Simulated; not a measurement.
# Sr2CuSe2Cl2, PBE with spin-orbit coupling: a self-consistent calculation at fixed positions

Program: an electronic-structure code (development build), plane waves with its own PAW datasets. The cell is a known structure type with other elements put in, then strained and with its atoms displaced. It was generated, and needn't be a real material.

## Input

Lengths are in Å, energies in eV and positions fractional. Keys for the starting density, mixing and convergence are left out.

```yaml
crystal:
  lattice:
    - [-0.005348, 4.27989, -0.022966]
    - [4.257151, -0.005348, 0.001203]
    - [2.123537, 2.182388, -8.342036]
  atoms:
    - { symbol: Sr, position: [0.430601, 0.438213, 0.213923] }
    - { symbol: Sr, position: [0.53108, 0.56426, 0.777687] }
    - { symbol: Cu, position: [0.980358, 0.934604, 0.01182], spin: 1, spin_axis: [0.23913, 0.24575, -0.93937] }
    - { symbol: Se, position: [0.496558, 0.041147, 0.985494] }
    - { symbol: Se, position: [0.080797, 0.485055, 0.006008] }
    - { symbol: Cl, position: [0.17175, 0.175739, 0.656568] }
    - { symbol: Cl, position: [0.843377, 0.754624, 0.359536] }
kpoints:
  mp_grid: { grid: [4, 4, 2], shift: [0.0, 0.0, 0.0] }
magnetization:
  noncollinear: true
  spin_orbit: true
scf:
  occupations: { method: fermi_dirac }
hamiltonian:
  pseudopotentials: { kind: paw_fr }
  xc: pbe
basis:
  ecutwfc: 420
```

## Result

- Free energy: -26817.5430 eV per cell, -3831.0776 eV per atom (its zero depends on the PAW datasets)
- Energy extrapolated to zero smearing: -26817.5277 eV per cell
- Valence electrons: 85
- k-points at the start of the run: 32
- Spin: spinor wavefunctions, with every site's spin moment under 0.01 μB

Electrons near each atom are the smooth valence density's integral over a sphere (radii in Å: Sr 1.40, Cu 1.40, Se 1.40, Cl 1.28). The spheres may overlap, only waves up to 11 Å⁻¹ are summed, and the values aren't ionic charges.

| Atom | Electrons |
|---|---|
| Sr 1 | 8.22 |
| Sr 2 | 8.41 |
| Cu 3 | 19.68 |
| Se 4 | 15.74 |
| Se 5 | 16.06 |
| Cl 6 | 6.24 |
| Cl 7 | 6.22 |

Long-wave Fourier components of the smooth valence density, as its integral over the cell times exp(-iG·r), in electrons:

| h k l | d, Å | Re | Im |
|---|---|---|---|
| 0 0 1 | 8.331 | 44.2 | -0.05 |
| 0 0 2 | 4.165 | 27.3 | -1.40 |
| 1 0 1 | 4.156 | 12.1 | -8.74 |
| 1 0 0 | 4.134 | 7.65 | -6.23 |
| 0 1 0 | 4.125 | 5.16 | 2.63 |
| 0 1 1 | 4.124 | 14.3 | 3.45 |
| 1 0 2 | 3.408 | 13.5 | -6.71 |
| 0 1 -1 | 3.380 | 7.41 | -0.56 |
| 0 1 2 | 3.378 | 13.8 | 2.21 |
| 1 0 -1 | 3.372 | 6.55 | -1.39 |
| 1 -1 0 | 3.022 | 10.2 | -1.54 |
| 1 1 1 | 3.014 | 6.58 | 14.8 |
| 1 -1 1 | 2.848 | -9.05 | -0.69 |
| 1 1 2 | 2.841 | -13.6 | 10.2 |

This state isn't known to be the ground state.
